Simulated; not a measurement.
# CdHgO2, RPBE +U: a self-consistent calculation at fixed positions

Program: an electronic-structure code (development build), plane waves with its own PAW datasets. The cell is strained, with displaced atoms. It was generated, and needn't be a real material.

## Input

Lengths are in Å, energies in eV and positions fractional. Keys for the starting density, mixing and convergence are left out.

```yaml
crystal:
  lattice:
    - [2.939637, 1.726327, -0.159281]
    - [2.909811, -1.675064, -0.10548]
    - [0.389544, 0.092675, -5.868002]
  atoms:
    - { symbol: Cd, position: [0.959771, 0.00228, 0.021603] }
    - { symbol: Hg, position: [0.522988, 0.456275, 0.475338] }
    - { symbol: O, position: [0.339711, 0.321377, 0.222448] }
    - { symbol: O, position: [0.66134, 0.663352, 0.7915] }
kpoints:
  mp_grid: { grid: [6, 6, 3], shift: [0.5, 0.0, 0.0] }
magnetization:
  spin_polarized: false
scf:
  occupations: { method: fermi_dirac }
  lower_state_search: "off"
hamiltonian:
  pseudopotentials: { kind: paw }
  xc: rpbe
  hubbard:
    projectors: all-electron-ortho-atomic
    sites: [{ species: Hg, l: d, u_eff: 3.71 }]
basis:
  ecutwfc: 420
```

## Result

- Free energy: -23225.4741 eV per cell, -5806.3685 eV per atom (its zero depends on the PAW datasets)
- Energy extrapolated to zero smearing: -23225.4731 eV per cell
- Valence electrons: 52
- k-points at the start of the run: 54
- Spin: not polarised

Electrons near each atom are the smooth valence density's integral over a sphere (radii in Å: Cd 1.40, Hg 1.40, O 0.95). The spheres may overlap, only waves up to 11 Å⁻¹ are summed, and the values aren't ionic charges.

| Atom | Electrons |
|---|---|
| Cd 1 | 18.77 |
| Hg 2 | 18.89 |
| O 3 | 5.76 |
| O 4 | 5.53 |

Eigenvalues of the Hubbard occupation matrices (for one spin):

- Hg 2 5d: 0.92 1.00 1.00 1.00 1.00

Long-wave Fourier components of the smooth valence density, as its integral over the cell times exp(-iG·r), in electrons:

| h k l | d, Å | Re | Im |
|---|---|---|---|
| 0 0 1 | 5.842 | 2.80 | -5.10 |
| 1 0 0 | 2.954 | -3.97 | 5.10 |
| 0 0 2 | 2.921 | 16.4 | 0.88 |
| 0 1 0 | 2.917 | -2.67 | -3.70 |
| 1 1 0 | 2.909 | 20.5 | 4.49 |
| 1 0 1 | 2.729 | 16.1 | 1.95 |
| 1 1 1 | 2.728 | 7.75 | -1.93 |
| 0 1 1 | 2.641 | 14.4 | 2.76 |
| 0 1 -1 | 2.579 | 28.7 | 3.29 |
| 1 0 -1 | 2.553 | 26.9 | 1.58 |
| 1 1 -1 | 2.496 | -6.82 | 3.92 |
| 1 1 2 | 2.186 | 24.1 | 3.25 |
| 1 0 2 | 2.169 | 2.30 | -1.70 |
| 0 1 2 | 2.095 | 2.80 | -7.44 |

This state isn't known to be the ground state.
